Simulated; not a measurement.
# IrO6Sr2Ca, PBE: a self-consistent calculation at fixed positions

Program: an electronic-structure code (development build), plane waves with its own PAW datasets. The cell is a known structure type with other elements put in, then strained and with its atoms displaced. It was generated, and needn't be a real material.

## Input

Lengths are in Å, energies in eV and positions fractional. Keys for the starting density, mixing and convergence are left out.

```yaml
crystal:
  lattice:
    - [0.022071, 3.989615, 3.942164]
    - [4.065285, 0.137697, 3.826539]
    - [4.20434, 4.013043, -0.001357]
  atoms:
    - { symbol: Ir, position: [0.500483, 0.497445, 0.499868] }
    - { symbol: O, position: [0.739281, 0.264547, 0.25962] }
    - { symbol: O, position: [0.265341, 0.741271, 0.264162] }
    - { symbol: O, position: [0.272911, 0.734959, 0.731121] }
    - { symbol: O, position: [0.740285, 0.263369, 0.734385] }
    - { symbol: O, position: [0.269408, 0.272773, 0.724369] }
    - { symbol: O, position: [0.729117, 0.733297, 0.266073] }
    - { symbol: Sr, position: [0.257879, 0.257589, 0.240572] }
    - { symbol: Sr, position: [0.750765, 0.755747, 0.747841] }
    - { symbol: Ca, position: [0.999475, 0.996873, 0.997641] }
kpoints:
  mp_grid: { grid: [4, 4, 4], shift: [0.5, 0.5, 0.5] }
magnetization:
  spin_polarized: false
scf:
  occupations: { method: cold, width: 0.0296 }
  lower_state_search: "off"
hamiltonian:
  pseudopotentials: { kind: paw }
  xc: pbe
basis:
  ecutwfc: 420
```

## Result

- Free energy: -24249.7883 eV per cell, -2424.9788 eV per atom (its zero depends on the PAW datasets)
- Energy extrapolated to zero smearing: -24249.7878 eV per cell
- Valence electrons: 83
- k-points at the start of the run: 32
- Spin: not polarised

Electrons near each atom are the smooth valence density's integral over a sphere (radii in Å: Ir 1.40, O 0.95, Sr 1.40, Ca 1.40). The spheres may overlap, only waves up to 11 Å⁻¹ are summed, and the values aren't ionic charges.

| Atom | Electrons |
|---|---|
| Ir 1 | 17.74 |
| O 2 | 5.71 |
| O 3 | 5.79 |
| O 4 | 5.72 |
| O 5 | 5.78 |
| O 6 | 5.85 |
| O 7 | 5.83 |
| Sr 8 | 8.03 |
| Sr 9 | 8.03 |
| Ca 10 | 9.36 |

Long-wave Fourier components of the smooth valence density, as its integral over the cell times exp(-iG·r), in electrons:

| h k l | d, Å | Re | Im |
|---|---|---|---|
| 1 1 1 | 4.652 | -8.57 | 0.13 |
| 0 0 1 | 4.647 | -8.48 | 0.02 |
| 1 0 0 | 4.621 | -9.04 | 0.14 |
| 0 1 0 | 4.441 | -8.38 | -0.01 |
| 0 1 1 | 4.120 | 17.4 | 0.22 |
| 1 0 1 | 3.929 | 17.2 | 0.38 |
| 1 1 0 | 3.882 | 17.4 | 0.57 |
| 1 1 2 | 2.903 | 15.2 | 0.88 |
| 1 0 -1 | 2.869 | 15.2 | -0.06 |
| 2 1 1 | 2.804 | 14.7 | -0.37 |
| 1 -1 0 | 2.787 | 14.4 | 0.43 |
| 1 2 1 | 2.784 | 14.5 | -0.33 |
| 0 1 -1 | 2.721 | 14.0 | -0.14 |
| 0 1 2 | 2.502 | -3.30 | 0.17 |

This state isn't known to be the ground state.
